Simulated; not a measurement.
# Sn2Rh4, a composed functional: a self-consistent calculation at fixed positions

Program: an electronic-structure code (development build), plane waves with its own PAW datasets. The cell is a known structure type with other elements put in, at an estimated volume. It was generated, and needn't be a real material.

## Input

Lengths are in Å, energies in eV and positions fractional. Keys for the starting density, mixing and convergence are left out.

```yaml
crystal:
  lattice:
    - [5.14078505, 0.0, 0.0]
    - [0.0, 5.14078505, 0.0]
    - [0.0, 0.0, 3.47422159]
  atoms:
    - { symbol: Sn, position: [0.0, 0.0, 0.0] }
    - { symbol: Sn, position: [0.5, 0.5, 0.5] }
    - { symbol: Rh, position: [0.307, 0.307, 0.0] }
    - { symbol: Rh, position: [0.193, 0.807, 0.5] }
    - { symbol: Rh, position: [0.693, 0.693, 0.0] }
    - { symbol: Rh, position: [0.807, 0.193, 0.5] }
kpoints:
  mp_grid: { grid: [4, 4, 5], shift: [0.0, 0.0, 0.0] }
magnetization:
  spin_polarized: false
scf:
  occupations: { method: fermi_dirac }
  lower_state_search: "off"
hamiltonian:
  pseudopotentials: { kind: paw }
  xc: { exchange: r2scan, correlation: pbe }
basis:
  ecutwfc: 500
```

## Result

- Free energy: -37724.3495 eV per cell, -6287.3916 eV per atom (its zero depends on the PAW datasets)
- Energy extrapolated to zero smearing: -37724.2867 eV per cell
- Valence electrons: 96
- k-points at the start of the run: 18
- Spin: not polarised

Electrons near each atom are the smooth valence density's integral over a sphere (radii in Å: Sn 1.40, Rh 1.40). The spheres may overlap, only waves up to 11 Å⁻¹ are summed, and the values aren't ionic charges.

| Atom | Electrons |
|---|---|
| Sn 1 | 14.08 |
| Sn 2 | 14.08 |
| Rh 3 | 17.00 |
| Rh 4 | 17.00 |
| Rh 5 | 17.00 |
| Rh 6 | 17.00 |

Long-wave Fourier components of the smooth valence density, as the integral over the cell of the density times exp(-iG·r), in electrons:

| h k l | d, Å | Re | Im |
|---|---|---|---|
| 1 1 0 | 3.635 | 24.9 | 0.00 |
| 1 -1 0 | 3.635 | 24.9 | 0.00 |
| 0 1 1 | 2.878 | 1.07 | 0.00 |
| 0 1 -1 | 2.878 | 1.07 | 0.00 |
| 1 0 1 | 2.878 | 1.07 | 0.00 |
| 1 0 -1 | 2.878 | 1.07 | 0.00 |
| 0 2 0 | 2.570 | -13.9 | 0.00 |
| 2 0 0 | 2.570 | -13.9 | 0.00 |
| 1 1 1 | 2.512 | -31.9 | 0.00 |
| 1 1 -1 | 2.512 | -31.9 | 0.00 |
| 1 -1 1 | 2.512 | 31.9 | 0.00 |
| 1 -1 -1 | 2.512 | 31.9 | 0.00 |
| 1 2 0 | 2.299 | 20.2 | 0.00 |
| 1 -2 0 | 2.299 | -20.2 | 0.00 |

This state isn't known to be the ground state.
